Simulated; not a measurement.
# Ti2IBr, PBE: a self-consistent calculation at fixed positions

Program: an electronic-structure code (development build), plane waves with its own PAW datasets. The cell is a known structure type with other elements put in, then strained and with its atoms displaced. It was generated, and needn't be a real material.

## Input

Lengths are in Å, energies in eV and positions fractional. Keys for the starting density, mixing and convergence are left out.

```yaml
crystal:
  lattice:
    - [3.978078, -0.006134, 0.001213]
    - [-1.994351, 3.441711, 1.0e-06]
    - [0.005788, -2.291128, 7.306109]
  atoms:
    - { symbol: Ti, position: [0.212743, 0.440461, 0.679267] }
    - { symbol: Ti, position: [0.776519, 0.55079, 0.318412] }
    - { symbol: I, position: [0.495052, 0.005357, 0.501328] }
    - { symbol: Br, position: [0.005211, 0.018909, 0.005836] }
kpoints:
  mp_grid: { grid: [5, 6, 3], shift: [0.5, 0.5, 0.5] }
magnetization:
  spin_polarized: false
scf:
  occupations: { method: fermi_dirac, width: 0.0305 }
  lower_state_search: "off"
hamiltonian:
  pseudopotentials: { kind: paw }
  xc: pbe
basis:
  ecutwfc: 420
```

## Result

- Free energy: -15294.2055 eV per cell, -3823.5514 eV per atom (its zero depends on the PAW datasets)
- Energy extrapolated to zero smearing: -15294.1969 eV per cell
- Valence electrons: 48
- k-points at the start of the run: 45
- Spin: not polarised

Electrons near each atom are the smooth valence density's integral over a sphere (radii in Å: Ti 1.40, I 1.40, Br 1.40). The spheres may overlap, only waves up to 11 Å⁻¹ are summed, and the values aren't ionic charges.

| Atom | Electrons |
|---|---|
| Ti 1 | 10.84 |
| Ti 2 | 10.82 |
| I 3 | 15.43 |
| Br 4 | 5.99 |

Long-wave Fourier components of the smooth valence density, as its integral over the cell times exp(-iG·r), in electrons:

| h k l | d, Å | Re | Im |
|---|---|---|---|
| 0 0 1 | 7.306 | -18.5 | -0.16 |
| 0 0 2 | 3.653 | 5.01 | -0.65 |
| 1 -1 0 | 3.406 | -5.18 | -0.41 |
| 1 0 0 | 3.398 | -4.33 | -0.35 |
| 0 1 -1 | 3.397 | -6.09 | 0.03 |
| 1 -1 1 | 3.289 | -0.80 | 0.58 |
| 0 1 0 | 3.281 | -0.52 | -1.18 |
| 1 0 -1 | 3.280 | -1.01 | 0.04 |
| 1 -1 -1 | 2.918 | 24.2 | 1.02 |
| 1 0 1 | 2.914 | 23.8 | 0.51 |
| 0 1 -2 | 2.912 | 24.7 | -0.13 |
| 1 -1 2 | 2.711 | 2.27 | -0.23 |
| 0 1 1 | 2.706 | 2.76 | 0.37 |
| 1 0 -2 | 2.705 | 1.69 | -0.18 |

This state isn't known to be the ground state.
